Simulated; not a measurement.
# Pd2Zn2, a composed functional: a self-consistent calculation at fixed positions

Program: an electronic-structure code (development build), plane waves with its own PAW datasets. The cell is a known structure type with other elements put in, at an estimated volume. It was generated, and needn't be a real material.

## Input

Lengths are in Å, energies in eV and positions fractional. Keys for the starting density, mixing and convergence are left out.

```yaml
crystal:
  lattice:
    - [1.77543546, 3.07514048, 0.0]
    - [-1.77543546, 3.07514048, 0.0]
    - [0.0, 0.0, 4.85060119]
  atoms:
    - { symbol: Pd, position: [0.0, 0.0, 0.0] }
    - { symbol: Pd, position: [0.0, 0.0, 0.5] }
    - { symbol: Zn, position: [0.33333, 0.33334, 0.25] }
    - { symbol: Zn, position: [0.66666, 0.66667, 0.75] }
kpoints:
  mp_grid: { grid: [6, 6, 4], shift: [0.0, 0.0, 0.5] }
magnetization:
  spin_polarized: false
scf:
  occupations: { method: fermi_dirac }
  lower_state_search: "off"
hamiltonian:
  pseudopotentials: { kind: paw }
  xc: { exchange: r2scan, correlation: pbe }
basis:
  ecutwfc: 500
```

## Result

- Free energy: -20620.1379 eV per cell, -5155.0345 eV per atom (its zero depends on the PAW datasets)
- Energy extrapolated to zero smearing: -20620.1235 eV per cell
- Valence electrons: 60
- k-points at the start of the run: 14
- Spin: not polarised

Electrons near each atom are the smooth valence density's integral over a sphere (radii in Å: Pd 1.40, Zn 1.40). The spheres may overlap, only waves up to 11 Å⁻¹ are summed, and the values aren't ionic charges.

| Atom | Electrons |
|---|---|
| Pd 1 | 17.99 |
| Pd 2 | 17.99 |
| Zn 3 | 12.05 |
| Zn 4 | 12.05 |

Long-wave Fourier components of the smooth valence density, as its integral over the cell times exp(-iG·r), in electrons:

| h k l | d, Å | Re | Im |
|---|---|---|---|
| 1 1 0 | 3.075 | 15.3 | 0.00 |
| 0 1 0 | 3.075 | 15.3 | 0.00 |
| 1 0 0 | 3.075 | 15.3 | 0.00 |
| 0 1 1 | 2.597 | -13.4 | 0.00 |
| 0 1 -1 | 2.597 | 13.4 | 0.00 |
| 1 0 1 | 2.597 | -13.4 | 0.00 |
| 1 0 -1 | 2.597 | 13.4 | 0.00 |
| 1 1 1 | 2.597 | 13.4 | 0.00 |
| 1 1 -1 | 2.597 | -13.4 | 0.00 |
| 0 0 2 | 2.425 | 4.29 | 0.00 |
| 0 1 2 | 1.904 | 19.9 | 0.00 |
| 0 1 -2 | 1.904 | 19.9 | 0.00 |
| 1 0 2 | 1.904 | 19.9 | 0.00 |
| 1 0 -2 | 1.904 | 19.9 | 0.00 |

This state isn't known to be the ground state.
